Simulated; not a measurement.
# CrKP2S7, r2SCAN: a self-consistent calculation at fixed positions

Program: an electronic-structure code (development build), plane waves with its own PAW datasets. The cell is strained, with displaced atoms. It was generated, and needn't be a real material.

## Input

Lengths are in Å, energies in eV and positions fractional. Keys for the starting density, mixing and convergence are left out.

```yaml
crystal:
  lattice:
    - [4.02516, 4.729268, 0.103054]
    - [4.037139, -4.739909, -0.059772]
    - [0.797196, -0.107169, -6.401395]
  atoms:
    - { symbol: Cr, position: [0.504519, 0.496288, 0.001248] }
    - { symbol: K, position: [0.087424, 0.901006, 0.504616] }
    - { symbol: P, position: [0.054805, 0.360216, 0.915817] }
    - { symbol: P, position: [0.654356, 0.950559, 0.094678] }
    - { symbol: S, position: [0.813976, 0.479487, 0.777468] }
    - { symbol: S, position: [0.523539, 0.184313, 0.240444] }
    - { symbol: S, position: [0.502114, 0.86346, 0.825793] }
    - { symbol: S, position: [0.130809, 0.472816, 0.190439] }
    - { symbol: S, position: [0.321165, 0.373517, 0.72106] }
    - { symbol: S, position: [0.623141, 0.676031, 0.286448] }
    - { symbol: S, position: [0.979974, 0.024597, 0.99924] }
kpoints:
  mp_grid: { grid: [3, 3, 3], shift: [0.0, 0.0, 0.0] }
magnetization:
  spin_polarized: false
scf:
  occupations: { method: tetrahedron }
  lower_state_search: "off"
hamiltonian:
  pseudopotentials: { kind: paw }
  xc: r2scan
basis:
  ecutwfc: 500
```

## Result

- Free energy: -12789.2602 eV per cell, -1162.6600 eV per atom (its zero depends on the PAW datasets)
- Valence electrons: 75
- k-points at the start of the run: 14
- Spin: not polarised

Electrons near each atom are the smooth valence density's integral over a sphere (radii in Å: Cr 1.40, K 1.40, P 1.39, S 1.32). The spheres may overlap, only waves up to 11 Å⁻¹ are summed, and the values aren't ionic charges.

| Atom | Electrons |
|---|---|
| Cr 1 | 13.53 |
| K 2 | 7.81 |
| P 3 | 5.78 |
| P 4 | 5.63 |
| S 5 | 5.56 |
| S 6 | 5.46 |
| S 7 | 5.41 |
| S 8 | 5.46 |
| S 9 | 5.53 |
| S 10 | 5.56 |
| S 11 | 5.65 |

Long-wave Fourier components of the smooth valence density, as the integral over the cell of the density times exp(-iG·r), in electrons:

| h k l | d, Å | Re | Im |
|---|---|---|---|
| 0 0 1 | 6.403 | 19.8 | -0.32 |
| 1 0 0 | 6.117 | -9.96 | -0.37 |
| 0 1 0 | 6.108 | -10.6 | 0.22 |
| 1 -1 0 | 4.733 | 14.8 | 2.61 |
| 0 1 1 | 4.690 | -10.7 | -8.41 |
| 1 0 1 | 4.583 | -9.37 | 8.21 |
| 1 0 -1 | 4.279 | -13.9 | 1.84 |
| 0 1 -1 | 4.191 | -13.0 | -2.49 |
| 1 1 0 | 4.003 | 6.36 | -0.07 |
| 1 -1 -1 | 3.869 | 6.21 | 11.3 |
| 1 -1 1 | 3.746 | 7.50 | 10.8 |
| 1 1 1 | 3.590 | 8.60 | -0.54 |
| 1 1 -1 | 3.227 | -1.50 | -1.34 |
| 0 0 2 | 3.201 | 4.60 | 0.70 |

This state isn't known to be the ground state. Spin polarisation was switched off, and a magnetic state may lie much lower.
